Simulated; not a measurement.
# Eu3Pt, a composed functional: a self-consistent calculation at fixed positions

Program: an electronic-structure code (development build), plane waves with its own PAW datasets. The cell is a known structure type with other elements put in, at an estimated volume. It was generated, and needn't be a real material.

## Input

Lengths are in Å, energies in eV and positions fractional. Keys for the starting density, mixing and convergence are left out.

```yaml
crystal:
  lattice:
    - [0.0, 4.08110813, 4.08110813]
    - [4.08110813, 0.0, 4.08110813]
    - [4.08110813, 4.08110813, 0.0]
  atoms:
    - { symbol: Eu, position: [0.25, 0.25, 0.25] }
    - { symbol: Eu, position: [0.75, 0.75, 0.75] }
    - { symbol: Eu, position: [0.5, 0.5, 0.5] }
    - { symbol: Pt, position: [0.0, 0.0, 0.0] }
kpoints:
  mp_grid: { grid: [4, 4, 4], shift: [0.0, 0.0, 0.0] }
magnetization:
  spin_polarized: false
scf:
  occupations: { method: fermi_dirac, width: 0.0124 }
  lower_state_search: standard
hamiltonian:
  pseudopotentials: { kind: paw }
  xc: { exchange: r2scan, correlation: pbe }
basis:
  ecutwfc: 500
```

## Result

- Free energy: -38849.2797 eV per cell, -9712.3199 eV per atom (its zero depends on the PAW datasets)
- Energy extrapolated to zero smearing: -38849.2734 eV per cell
- Valence electrons: 69
- k-points at the start of the run: 36 (the crystal's symmetry wasn't imposed)
- Spin: not polarised

Electrons near each atom are the smooth valence density's integral over a sphere (radii in Å: Eu 1.40, Pt 1.40). The spheres may overlap, only waves up to 11 Å⁻¹ are summed, and the values aren't ionic charges.

| Atom | Electrons |
|---|---|
| Eu 1 | 14.62 |
| Eu 2 | 14.62 |
| Eu 3 | 14.73 |
| Pt 4 | 16.59 |

Long-wave Fourier components of the smooth valence density, as its integral over the cell times exp(-iG·r), in electrons:

| h k l | d, Å | Re | Im |
|---|---|---|---|
| 0 0 1 | 4.713 | 1.83 | 0.00 |
| 0 1 0 | 4.713 | 1.83 | 0.00 |
| 1 0 0 | 4.713 | 1.83 | 0.00 |
| 1 1 1 | 4.713 | 1.84 | 0.00 |
| 0 1 1 | 4.081 | 1.77 | 0.00 |
| 1 0 1 | 4.081 | 1.77 | 0.00 |
| 1 1 0 | 4.081 | 1.77 | 0.00 |
| 0 1 -1 | 2.886 | 38.1 | 0.00 |
| 1 0 -1 | 2.886 | 38.1 | 0.00 |
| 1 1 2 | 2.886 | 38.1 | 0.00 |
| 1 2 1 | 2.886 | 38.1 | 0.00 |
| 1 -1 0 | 2.886 | 38.1 | 0.00 |
| 2 1 1 | 2.886 | 38.1 | 0.00 |
| 0 1 2 | 2.461 | 0.61 | 0.00 |

This state isn't known to be the ground state.
